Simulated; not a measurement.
# Ba4As2, r2SCAN0: a self-consistent calculation at fixed positions

Program: an electronic-structure code (development build), plane waves with its own PAW datasets. The cell is strained, with displaced atoms. It was generated, and needn't be a real material.

## Input

Lengths are in Å, energies in eV and positions fractional. Keys for the starting density, mixing and convergence are left out.

```yaml
crystal:
  lattice:
    - [0.068588, 5.399275, -0.169707]
    - [5.251912, 0.068588, -0.098924]
    - [2.827631, 3.021077, -8.803528]
  atoms:
    - { symbol: Ba, position: [0.486501, 0.006856, 0.019561] }
    - { symbol: Ba, position: [0.972332, 0.484052, 0.013567] }
    - { symbol: Ba, position: [0.363214, 0.303783, 0.376872] }
    - { symbol: Ba, position: [0.654076, 0.599039, 0.682316] }
    - { symbol: As, position: [0.117374, 0.161515, 0.713472] }
    - { symbol: As, position: [0.780236, 0.785326, 0.302855] }
kpoints:
  mp_grid: { grid: [2, 2, 1], shift: [0, 0, 0] }
magnetization:
  spin_polarized: false
scf:
  occupations: { method: fermi_dirac }
hamiltonian:
  pseudopotentials: { kind: paw }
  xc: r2scan0
basis:
  ecutwfc: 500
```

## Result

The hybrid ran on the mesh above. Its free energy and density were then corrected to a 4×4×2 mesh, by adding the change that an r2SCAN run showed between the two meshes.

- Free energy: -33591.5404 eV per cell, -5598.5901 eV per atom (its zero depends on the PAW datasets)
- Valence electrons: 70
- k-points at the start of the run: 4
- Spin: not polarised

Electrons near each atom are the smooth valence density's integral over a sphere (radii in Å: Ba 1.40, As 1.40). The spheres may overlap, only waves up to 11 Å⁻¹ are summed, and the values aren't ionic charges.

| Atom | Electrons |
|---|---|
| Ba 1 | 7.37 |
| Ba 2 | 7.37 |
| Ba 3 | 7.37 |
| Ba 4 | 7.32 |
| As 5 | 14.02 |
| As 6 | 13.98 |

Long-wave Fourier components of the smooth valence density, as its integral over the cell times exp(-iG·r), in electrons:

| h k l | d, Å | Re | Im |
|---|---|---|---|
| 0 0 1 | 8.652 | -0.55 | 0.40 |
| 1 0 1 | 5.242 | 14.0 | 6.81 |
| 0 1 1 | 5.074 | 16.2 | 0.78 |
| 1 0 0 | 5.055 | 4.07 | 5.03 |
| 0 1 0 | 4.971 | 2.29 | -1.56 |
| 0 0 2 | 4.326 | -13.4 | 1.25 |
| 1 0 2 | 4.069 | -11.8 | -7.91 |
| 0 1 2 | 3.955 | -10.1 | -2.94 |
| 1 0 -1 | 3.818 | -11.9 | -6.81 |
| 0 1 -1 | 3.812 | -14.3 | -0.96 |
| 1 1 1 | 3.806 | 19.4 | 9.26 |
| 1 -1 0 | 3.716 | 22.4 | -0.65 |
| 1 1 2 | 3.579 | -13.6 | 2.25 |
| 1 -1 1 | 3.437 | -21.2 | 1.71 |

This state isn't known to be the ground state.
